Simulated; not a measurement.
# NaTiSe2, a composed functional: a self-consistent calculation at fixed positions

Program: an electronic-structure code (development build), plane waves with its own PAW datasets. The cell is a known structure type with other elements put in, at an estimated volume. It was generated, and needn't be a real material.

## Input

Lengths are in Å, energies in eV and positions fractional. Keys for the starting density, mixing and convergence are left out.

```yaml
crystal:
  lattice:
    - [1.88209383, 3.25987589, 0.0]
    - [-1.88209383, 3.25987589, 0.0]
    - [0.0, -2.17325059, 6.80330362]
  atoms:
    - { symbol: Na, position: [0.5, 0.5, 0.5] }
    - { symbol: Ti, position: [0.0, 0.0, 0.0] }
    - { symbol: Se, position: [0.2655, 0.2655, 0.7965] }
    - { symbol: Se, position: [0.7345, 0.7345, 0.2035] }
kpoints:
  mp_grid: { grid: [6, 6, 3], shift: [0.0, 0.0, 0.5] }
magnetization:
  spin_polarized: false
scf:
  occupations: { method: fermi_dirac }
  lower_state_search: "off"
hamiltonian:
  pseudopotentials: { kind: paw }
  xc: { exchange: { rpw86: 0.77, rpbe: 0.23 }, correlation: pbe }
basis:
  ecutwfc: 420
```

## Result

- Free energy: -15007.7915 eV per cell, -3751.9479 eV per atom (its zero depends on the PAW datasets)
- Energy extrapolated to zero smearing: -15007.7397 eV per cell
- Valence electrons: 53
- k-points at the start of the run: 34
- Spin: not polarised

Electrons near each atom are the smooth valence density's integral over a sphere (radii in Å: Na 1.40, Ti 1.40, Se 1.40). The spheres may overlap, only waves up to 11 Å⁻¹ are summed, and the values aren't ionic charges.

| Atom | Electrons |
|---|---|
| Na 1 | 8.31 |
| Ti 2 | 10.94 |
| Se 3 | 15.22 |
| Se 4 | 15.22 |

Long-wave Fourier components of the smooth valence density, as its integral over the cell times exp(-iG·r), in electrons:

| h k l | d, Å | Re | Im |
|---|---|---|---|
| 0 0 1 | 6.803 | 10.9 | 0.00 |
| 0 0 2 | 3.402 | -4.84 | 0.00 |
| 1 1 -1 | 3.219 | -1.37 | 0.00 |
| 0 1 0 | 3.219 | -1.37 | 0.00 |
| 1 0 0 | 3.219 | -1.37 | 0.00 |
| 1 1 0 | 3.105 | -7.75 | 0.00 |
| 0 1 -1 | 3.105 | -7.75 | 0.00 |
| 1 0 -1 | 3.105 | -7.75 | 0.00 |
| 0 1 1 | 2.747 | 32.2 | 0.00 |
| 1 1 -2 | 2.747 | 32.2 | 0.00 |
| 1 0 1 | 2.747 | 32.2 | 0.00 |
| 1 1 1 | 2.547 | -8.94 | 0.00 |
| 0 1 -2 | 2.547 | -8.94 | 0.00 |
| 1 0 -2 | 2.547 | -8.94 | 0.00 |

This state isn't known to be the ground state.
